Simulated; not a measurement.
# CaMn, LDA with spin-orbit coupling: a self-consistent calculation at fixed positions

Program: an electronic-structure code (development build), plane waves with its own PAW datasets. The cell is a known structure type with other elements put in, then strained and with its atoms displaced. It was generated, and needn't be a real material.

## Input

Lengths are in Å, energies in eV and positions fractional. Keys for the starting density, mixing and convergence are left out.

```yaml
crystal:
  lattice:
    - [3.670774, -0.005639, -0.016368]
    - [-0.005639, 3.699645, -0.001036]
    - [-0.016368, -0.001036, 3.683453]
  atoms:
    - { symbol: Ca, position: [0.002674, 0.018419, 0.025994] }
    - { symbol: Mn, position: [0.550564, 0.501453, 0.486928], spin: 4.5, spin_axis: [0.99999, -0.00154, -0.00446] }
kpoints:
  mp_grid: { grid: [5, 5, 5], shift: [0.0, 0.5, 0.0] }
magnetization:
  noncollinear: true
  spin_orbit: true
scf:
  occupations: { method: fermi_dirac, width: 0.1135 }
hamiltonian:
  pseudopotentials: { kind: paw_fr }
  xc: lda
basis:
  ecutwfc: 420
```

## Result

- Free energy: -5612.2914 eV per cell, -2806.1457 eV per atom (its zero depends on the PAW datasets)
- Energy extrapolated to zero smearing: -5612.2290 eV per cell
- Valence electrons: 25
- k-points at the start of the run: 125
- Spin: spinor wavefunctions
- Total spin moment of the cell: about (3.9, 0.0, 0.0) μB

Electrons near each atom are the smooth valence density's integral over a sphere (radii in Å: Ca 1.40, Mn 1.40). The spheres may overlap, only waves up to 11 Å⁻¹ are summed, and the values aren't ionic charges. The spin moments are the program's own, under a smooth weight round each atom that overlaps its neighbours', so an atom can show some of a neighbour's spin and they needn't add up to the total.

| Atom | Electrons | Spin moment (x, y, z), μB |
|---|---|---|
| Ca 1 | 8.51 | -0.03, 0.00, 0.00 |
| Mn 2 | 13.96 | 3.46, -0.01, -0.01 |

Long-wave Fourier components of the smooth valence density, as its integral over the cell times exp(-iG·r), in electrons:

| h k l | d, Å | Re | Im |
|---|---|---|---|
| 0 1 0 | 3.700 | -5.07 | -0.66 |
| 0 0 1 | 3.683 | -5.08 | -2.02 |
| 1 0 0 | 3.671 | -4.45 | 3.51 |
| 1 0 -1 | 2.612 | 13.5 | -2.96 |
| 0 1 -1 | 2.611 | 14.3 | -0.63 |
| 1 -1 0 | 2.610 | 13.9 | -2.38 |
| 0 1 1 | 2.610 | 14.1 | -0.66 |
| 1 1 0 | 2.602 | 13.8 | -3.67 |
| 1 0 1 | 2.588 | 13.9 | -3.06 |
| 1 -1 -1 | 2.135 | -3.55 | 4.06 |
| 1 1 -1 | 2.132 | -3.37 | 3.29 |
| 1 -1 1 | 2.123 | -3.83 | 1.53 |
| 1 1 1 | 2.118 | -3.95 | 0.78 |
| 0 2 0 | 1.850 | 10.1 | -0.85 |

This state isn't known to be the ground state.
